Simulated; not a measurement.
# CdNi3N, r2SCAN: a self-consistent calculation at fixed positions

Program: an electronic-structure code (development build), plane waves with its own PAW datasets. The cell is strained, with displaced atoms. It was generated, and needn't be a real material.

## Input

Lengths are in Å, energies in eV and positions fractional. Keys for the starting density, mixing and convergence are left out.

```yaml
crystal:
  lattice:
    - [3.855515, 0.006011, 0.015961]
    - [0.006011, 3.884763, 0.00526]
    - [0.015961, 0.00526, 3.71653]
  atoms:
    - { symbol: Cd, position: [0.98545, 0.030654, 0.004605] }
    - { symbol: Ni, position: [0.982816, 0.503506, 0.571726] }
    - { symbol: Ni, position: [0.536189, 0.942407, 0.510952] }
    - { symbol: Ni, position: [0.545059, 0.503162, 0.964366] }
    - { symbol: "N", position: [0.52653, 0.522153, 0.505507] }
kpoints:
  mp_grid: { grid: [5, 5, 5], shift: [0.0, 0.0, 0.0] }
magnetization:
  spin_polarized: false
scf:
  occupations: { method: fermi_dirac, width: 0.0125 }
  lower_state_search: "off"
hamiltonian:
  pseudopotentials: { kind: paw }
  xc: r2scan
basis:
  ecutwfc: 500
```

## Result

- Free energy: -26187.6481 eV per cell, -5237.5296 eV per atom (its zero depends on the PAW datasets)
- Energy extrapolated to zero smearing: -26187.6477 eV per cell
- Valence electrons: 79
- k-points at the start of the run: 63
- Spin: not polarised

Electrons near each atom are the smooth valence density's integral over a sphere (radii in Å: Cd 1.40, Ni 1.38, N 1.02). The spheres may overlap, only waves up to 11 Å⁻¹ are summed, and the values aren't ionic charges.

| Atom | Electrons |
|---|---|
| Cd 1 | 19.06 |
| Ni 2 | 18.42 |
| Ni 3 | 18.60 |
| Ni 4 | 18.64 |
| N 5 | 5.43 |

Long-wave Fourier components of the smooth valence density, as the integral over the cell of the density times exp(-iG·r), in electrons:

| h k l | d, Å | Re | Im |
|---|---|---|---|
| 0 1 0 | 3.885 | -4.66 | 3.57 |
| 1 0 0 | 3.855 | -2.51 | 11.3 |
| 0 0 1 | 3.716 | -2.26 | 10.6 |
| 1 1 0 | 2.741 | 1.96 | -9.00 |
| 1 -1 0 | 2.732 | 3.96 | 5.64 |
| 0 1 1 | 2.689 | 1.57 | -15.5 |
| 1 0 1 | 2.687 | 2.60 | 1.54 |
| 0 1 -1 | 2.682 | 2.71 | 0.72 |
| 1 0 -1 | 2.664 | 5.77 | -1.54 |
| 1 1 1 | 2.214 | 41.3 | -4.70 |
| 1 -1 1 | 2.206 | 38.6 | -8.22 |
| 1 1 -1 | 2.197 | 38.4 | 2.32 |
| 1 -1 -1 | 2.197 | 36.5 | -1.59 |
| 0 2 0 | 1.942 | 38.3 | 2.15 |

This state isn't known to be the ground state. Spin polarisation was switched off, and a magnetic state may lie much lower.
